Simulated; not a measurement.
# SrCoB3, r2SCAN +U: a self-consistent calculation at fixed positions

Program: an electronic-structure code (development build), plane waves with its own PAW datasets. The cell is a known structure type with other elements put in, at an estimated volume. It was generated, and needn't be a real material.

## Input

Lengths are in Å, energies in eV and positions fractional. Keys for the starting density, mixing and convergence are left out.

```yaml
crystal:
  lattice:
    - [3.775849, 0.0, 0.0]
    - [0.0, 3.775849, 0.0]
    - [0.0, 0.0, 3.775849]
  atoms:
    - { symbol: Sr, position: [0.0, 0.0, 0.0] }
    - { symbol: Co, position: [0.5, 0.5, 0.5] }
    - { symbol: B, position: [0.5, 0.5, 0.0] }
    - { symbol: B, position: [0.0, 0.5, 0.5] }
    - { symbol: B, position: [0.5, 0.0, 0.5] }
kpoints:
  mp_grid: { grid: [5, 5, 5], shift: [0.0, 0.0, 0.0] }
magnetization:
  spin_polarized: false
scf:
  occupations: { method: fermi_dirac, width: 0.0103 }
  lower_state_search: "off"
hamiltonian:
  pseudopotentials: { kind: paw }
  xc: r2scan
  hubbard:
    projectors: all-electron-ortho-atomic
    sites: [{ species: Co, l: d, u_eff: 3.61 }]
basis:
  ecutwfc: 500
```

## Result

- Free energy: -9150.4658 eV per cell, -1830.0932 eV per atom (its zero depends on the PAW datasets)
- Energy extrapolated to zero smearing: -9150.4655 eV per cell
- Valence electrons: 36
- k-points at the start of the run: 10
- Spin: not polarised

Electrons near each atom are the smooth valence density's integral over a sphere (radii in Å: Sr 1.40, Co 1.39, B 1.15). The spheres may overlap, only waves up to 11 Å⁻¹ are summed, and the values aren't ionic charges.

| Atom | Electrons |
|---|---|
| Sr 1 | 8.50 |
| Co 2 | 18.58 |
| B 3 | 2.89 |
| B 4 | 2.89 |
| B 5 | 2.89 |

Eigenvalues of the Hubbard occupation matrices (for one spin):

- Co 2 3d: 0.73 0.73 0.83 0.83 0.83

Long-wave Fourier components of the smooth valence density, as its integral over the cell times exp(-iG·r), in electrons:

| h k l | d, Å | Re | Im |
|---|---|---|---|
| 0 0 1 | 3.776 | -9.84 | 0.00 |
| 0 1 0 | 3.776 | -9.84 | 0.00 |
| 1 0 0 | 3.776 | -9.84 | 0.00 |
| 0 1 1 | 2.670 | 14.8 | 0.00 |
| 0 1 -1 | 2.670 | 14.8 | 0.00 |
| 1 0 1 | 2.670 | 14.8 | 0.00 |
| 1 0 -1 | 2.670 | 14.8 | 0.00 |
| 1 1 0 | 2.670 | 14.8 | 0.00 |
| 1 -1 0 | 2.670 | 14.8 | 0.00 |
| 1 1 1 | 2.180 | -5.68 | 0.00 |
| 1 1 -1 | 2.180 | -5.68 | 0.00 |
| 1 -1 1 | 2.180 | -5.68 | 0.00 |
| 1 -1 -1 | 2.180 | -5.68 | 0.00 |
| 0 0 2 | 1.888 | 11.9 | 0.00 |

This state isn't known to be the ground state.
